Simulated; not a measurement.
# Se2Br2, PBE: a self-consistent calculation at fixed positions

Program: an electronic-structure code (development build), plane waves with its own PAW datasets. The cell is a crystal's, with a point defect. It was generated, and needn't be a real material.

## Input

Lengths are in Å, energies in eV and positions fractional. Keys for the starting density, mixing and convergence are left out.

```yaml
crystal:
  lattice:
    - [-3.186153, -0.021239, 3.225007]
    - [3.235093, -0.022814, 3.273946]
    - [-0.001575, 6.641162, -0.044054]
  atoms:
    - { symbol: Se, position: [0.03686, 0.952924, 0.503815] }
    - { symbol: Br, position: [0.563003, 0.400544, 0.996666] }
    - { symbol: Br, position: [0.018214, 0.971169, 0.950384] }
    - { symbol: Se, position: [0.482079, 0.641087, 0.482191] }
kpoints:
  mp_grid: { grid: [4, 4, 3], shift: [0.0, 0.5, 0.0] }
magnetization:
  spin_polarized: false
scf:
  occupations: { method: fermi_dirac }
  lower_state_search: "off"
hamiltonian:
  pseudopotentials: { kind: paw }
  xc: pbe
basis:
  ecutwfc: 420
```

## Result

- Free energy: -16502.8161 eV per cell, -4125.7040 eV per atom (its zero depends on the PAW datasets)
- Energy extrapolated to zero smearing: -16502.7406 eV per cell
- Valence electrons: 46
- k-points at the start of the run: 24
- Spin: not polarised

Electrons near each atom are the smooth valence density's integral over a sphere (radii in Å: Se 1.40, Br 1.40). The spheres may overlap, only waves up to 11 Å⁻¹ are summed, and the values aren't ionic charges.

| Atom | Electrons |
|---|---|
| Se 1 | 14.61 |
| Br 2 | 5.82 |
| Br 3 | 5.81 |
| Se 4 | 14.62 |

Long-wave Fourier components of the smooth valence density, as its integral over the cell times exp(-iG·r), in electrons:

| h k l | d, Å | Re | Im |
|---|---|---|---|
| 0 0 1 | 6.641 | -17.5 | 0.62 |
| 0 1 0 | 4.602 | 5.05 | 12.2 |
| 1 0 0 | 4.533 | -0.03 | -3.29 |
| 0 1 -1 | 3.800 | -4.35 | -16.9 |
| 0 1 1 | 3.765 | -2.73 | -12.4 |
| 1 0 -1 | 3.760 | 0.26 | 2.56 |
| 1 0 1 | 3.728 | 0.28 | 8.02 |
| 0 0 2 | 3.320 | 28.4 | 4.04 |
| 1 1 0 | 3.249 | 25.5 | -6.23 |
| 1 -1 0 | 3.210 | 20.5 | 0.18 |
| 1 1 -1 | 2.934 | -12.1 | 7.17 |
| 1 1 1 | 2.903 | -13.9 | 7.65 |
| 1 -1 1 | 2.891 | -9.63 | -6.08 |
| 1 -1 -1 | 2.890 | -12.4 | -6.91 |

This state isn't known to be the ground state.
